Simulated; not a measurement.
# Ba2Mn2P2Cl2, a composed functional: a self-consistent calculation at fixed positions

Program: an electronic-structure code (development build), plane waves with its own PAW datasets. The cell is a known structure type with other elements put in, then strained and with its atoms displaced. It was generated, and needn't be a real material.

## Input

Lengths are in Å, energies in eV and positions fractional. Keys for the starting density, mixing and convergence are left out.

```yaml
crystal:
  lattice:
    - [4.30102, 0.033506, -0.040147]
    - [0.033506, 4.288699, -0.0187]
    - [-0.091297, -0.042524, 9.817225]
  atoms:
    - { symbol: Ba, position: [0.284457, 0.20634, 0.328854] }
    - { symbol: Ba, position: [0.730956, 0.697658, 0.677178] }
    - { symbol: Mn, position: [0.230185, 0.705026, 0.992738] }
    - { symbol: Mn, position: [0.74317, 0.249521, 0.985408] }
    - { symbol: P, position: [0.735982, 0.714236, 0.148998] }
    - { symbol: P, position: [0.29052, 0.237356, 0.868948] }
    - { symbol: Cl, position: [0.302341, 0.757457, 0.487368] }
    - { symbol: Cl, position: [0.754676, 0.229544, 0.486406] }
kpoints:
  mp_grid: { grid: [4, 4, 2], shift: [0.5, 0.0, 0.5] }
magnetization:
  spin_polarized: false
scf:
  occupations: { method: gaussian, width: 0.188 }
  lower_state_search: "off"
hamiltonian:
  pseudopotentials: { kind: paw }
  xc: { exchange: pbe, correlation: pbe }
basis:
  ecutwfc: 420
```

## Result

- Free energy: -23371.8703 eV per cell, -2921.4838 eV per atom (its zero depends on the PAW datasets)
- Energy extrapolated to zero smearing: -23371.7725 eV per cell
- Valence electrons: 74
- k-points at the start of the run: 16
- Spin: not polarised

Electrons near each atom are the smooth valence density's integral over a sphere (radii in Å: Ba 1.40, Mn 1.40, P 1.39, Cl 1.28). The spheres may overlap, only waves up to 11 Å⁻¹ are summed, and the values aren't ionic charges.

| Atom | Electrons |
|---|---|
| Ba 1 | 7.61 |
| Ba 2 | 7.48 |
| Mn 3 | 14.25 |
| Mn 4 | 14.33 |
| P 5 | 4.31 |
| P 6 | 4.62 |
| Cl 7 | 6.51 |
| Cl 8 | 6.48 |

Long-wave Fourier components of the smooth valence density, as its integral over the cell times exp(-iG·r), in electrons:

| h k l | d, Å | Re | Im |
|---|---|---|---|
| 0 0 1 | 9.816 | 13.4 | 0.68 |
| 0 0 2 | 4.908 | 27.6 | 5.81 |
| 1 0 0 | 4.300 | -3.46 | 0.50 |
| 0 1 0 | 4.288 | -3.30 | -0.66 |
| 1 0 -1 | 3.966 | 7.83 | -0.49 |
| 0 1 -1 | 3.942 | -0.39 | 1.73 |
| 0 1 1 | 3.917 | -8.18 | -2.81 |
| 1 0 1 | 3.912 | -2.71 | -0.02 |
| 0 0 3 | 3.272 | 17.7 | 2.71 |
| 1 0 -2 | 3.264 | -8.77 | 0.27 |
| 0 1 -2 | 3.243 | -13.2 | -3.21 |
| 0 1 2 | 3.216 | 9.02 | 1.42 |
| 1 0 2 | 3.205 | 9.57 | -1.38 |
| 1 1 0 | 3.060 | 16.7 | 1.68 |

This state isn't known to be the ground state.
